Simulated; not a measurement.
# Ce4Rh4Sb4, r2SCAN: a self-consistent calculation at fixed positions

Program: an electronic-structure code (development build), plane waves with its own PAW datasets. The cell is strained, with displaced atoms. It was generated, and needn't be a real material.

## Input

Lengths are in Å, energies in eV and positions fractional. Keys for the starting density, mixing and convergence are left out.

```yaml
crystal:
  lattice:
    - [7.50915, 0.013604, 4.8e-05]
    - [0.008471, 4.672058, -0.003868]
    - [5.1e-05, -0.006581, 7.960255]
  atoms:
    - { symbol: Ce, position: [0.971866, 0.225732, 0.668567] }
    - { symbol: Ce, position: [0.466342, 0.75001, 0.139386] }
    - { symbol: Ce, position: [0.491929, 0.252588, 0.793366] }
    - { symbol: Ce, position: [0.969284, 0.830497, 0.331357] }
    - { symbol: Rh, position: [0.294784, 0.301786, 0.403571] }
    - { symbol: Rh, position: [0.185905, 0.816227, 0.918675] }
    - { symbol: Rh, position: [0.781887, 0.174947, 0.086372] }
    - { symbol: Rh, position: [0.703406, 0.760908, 0.61472] }
    - { symbol: Sb, position: [0.223827, 0.260083, 0.087308] }
    - { symbol: Sb, position: [0.290274, 0.726866, 0.585501] }
    - { symbol: Sb, position: [0.722653, 0.267875, 0.416105] }
    - { symbol: Sb, position: [0.850365, 0.779711, 0.856698] }
kpoints:
  mp_grid: { grid: [3, 4, 3], shift: [0.0, 0.5, 0.0] }
magnetization:
  spin_polarized: false
scf:
  occupations: { method: fermi_dirac }
  lower_state_search: standard
hamiltonian:
  pseudopotentials: { kind: paw }
  xc: r2scan
basis:
  ecutwfc: 500
```

## Result

- Free energy: -78023.4641 eV per cell, -6501.9553 eV per atom (its zero depends on the PAW datasets)
- Energy extrapolated to zero smearing: -78023.1787 eV per cell
- Valence electrons: 176
- k-points at the start of the run: 18
- Spin: not polarised

Electrons near each atom are the smooth valence density's integral over a sphere (radii in Å: Ce 1.40, Rh 1.40, Sb 1.40). The spheres may overlap, only waves up to 11 Å⁻¹ are summed, and the values aren't ionic charges.

| Atom | Electrons |
|---|---|
| Ce 1 | 9.53 |
| Ce 2 | 9.36 |
| Ce 3 | 9.31 |
| Ce 4 | 9.38 |
| Rh 5 | 16.33 |
| Rh 6 | 16.46 |
| Rh 7 | 16.22 |
| Rh 8 | 16.62 |
| Sb 9 | 13.42 |
| Sb 10 | 13.31 |
| Sb 11 | 13.40 |
| Sb 12 | 13.68 |

Long-wave Fourier components of the smooth valence density, as its integral over the cell times exp(-iG·r), in electrons:

| h k l | d, Å | Re | Im |
|---|---|---|---|
| 0 0 1 | 7.960 | -1.67 | 6.72 |
| 1 0 0 | 7.509 | 4.84 | -0.23 |
| 1 0 1 | 5.462 | 2.65 | -2.56 |
| 1 0 -1 | 5.462 | 14.9 | -9.05 |
| 0 1 0 | 4.672 | 11.8 | -0.21 |
| 0 1 -1 | 4.032 | 43.6 | -0.97 |
| 0 1 1 | 4.026 | -16.7 | 3.45 |
| 0 0 2 | 3.980 | 18.3 | -3.54 |
| 1 1 0 | 3.973 | 11.0 | 14.4 |
| 1 -1 0 | 3.961 | 9.19 | 4.24 |
| 2 0 0 | 3.755 | -50.3 | 11.7 |
| 1 1 -1 | 3.557 | 4.61 | 4.45 |
| 1 1 1 | 3.553 | 8.31 | -2.36 |
| 1 -1 1 | 3.548 | 1.93 | -3.78 |

This state isn't known to be the ground state.
